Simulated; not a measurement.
# Ti2Ge2Nd2Pb2F2Cl2, PBE: a self-consistent calculation at fixed positions

Program: an electronic-structure code (development build), plane waves with its own PAW datasets. The cell is a stack of two films. It was generated, and needn't be a real material.

## Input

Lengths are in Å, energies in eV and positions fractional. Keys for the starting density, mixing and convergence are left out.

```yaml
crystal:
  lattice:
    - [4.279112, -0.208857, 0.019787]
    - [-0.382989, 7.541408, -0.073331]
    - [0.043047, -0.087, 9.157771]
  atoms:
    - { symbol: Ti, position: [0.915647, 0.031682, 0.352395] }
    - { symbol: Ti, position: [0.411008, 0.021454, 0.122099] }
    - { symbol: Ge, position: [0.909677, 0.244916, 0.119258] }
    - { symbol: Ge, position: [0.444709, 0.816125, 0.35959] }
    - { symbol: Nd, position: [0.941866, 0.677385, 0.111764] }
    - { symbol: Nd, position: [0.435258, 0.399616, 0.371927] }
    - { symbol: Pb, position: [0.160217, 0.690469, 0.844084] }
    - { symbol: Pb, position: [0.641024, 0.281206, 0.629461] }
    - { symbol: F, position: [0.665883, 0.493312, 0.847762] }
    - { symbol: F, position: [0.13992, 0.495938, 0.615104] }
    - { symbol: Cl, position: [0.151434, 0.14408, 0.835488] }
    - { symbol: Cl, position: [0.671474, 0.842392, 0.635839] }
kpoints:
  mp_grid: { grid: [4, 3, 2], shift: [0.0, 0.5, 0.0] }
magnetization:
  spin_polarized: false
scf:
  occupations: { method: fermi_dirac }
  lower_state_search: "off"
hamiltonian:
  pseudopotentials: { kind: paw }
  xc: pbe
basis:
  ecutwfc: 420
```

## Result

- Free energy: -55837.0594 eV per cell, -4653.0883 eV per atom (its zero depends on the PAW datasets)
- Energy extrapolated to zero smearing: -55836.3415 eV per cell
- Valence electrons: 136
- k-points at the start of the run: 14
- Spin: not polarised

Electrons near each atom are the smooth valence density's integral over a sphere (radii in Å: Ti 1.40, Ge 1.40, Nd 1.40, Pb 1.40, F 0.96, Cl 1.28). The spheres may overlap, only waves up to 11 Å⁻¹ are summed, and the values aren't ionic charges.

| Atom | Electrons |
|---|---|
| Ti 1 | 10.73 |
| Ti 2 | 10.70 |
| Ge 3 | 12.86 |
| Ge 4 | 12.95 |
| Nd 5 | 11.65 |
| Nd 6 | 11.57 |
| Pb 7 | 11.91 |
| Pb 8 | 11.89 |
| F 9 | 6.64 |
| F 10 | 6.64 |
| Cl 11 | 6.14 |
| Cl 12 | 6.14 |

Long-wave Fourier components of the smooth valence density, as its integral over the cell times exp(-iG·r), in electrons:

| h k l | d, Å | Re | Im |
|---|---|---|---|
| 0 0 1 | 9.156 | -0.25 | -12.9 |
| 0 1 0 | 7.513 | -1.01 | -1.77 |
| 0 1 -1 | 5.862 | 1.53 | 23.1 |
| 0 1 1 | 5.756 | 0.25 | -15.2 |
| 0 0 2 | 4.578 | -11.7 | -2.09 |
| 1 0 0 | 4.263 | -0.42 | 1.86 |
| 0 1 -2 | 3.942 | 14.9 | -1.58 |
| 0 1 2 | 3.878 | -20.2 | -2.92 |
| 1 -1 0 | 3.876 | -15.0 | 1.62 |
| 1 0 1 | 3.876 | 21.4 | -0.07 |
| 1 0 -1 | 3.853 | 18.8 | -3.78 |
| 0 2 0 | 3.756 | -10.9 | 1.14 |
| 1 -1 1 | 3.591 | 2.14 | -17.6 |
| 1 1 0 | 3.559 | 10.5 | -0.88 |

This state isn't known to be the ground state.
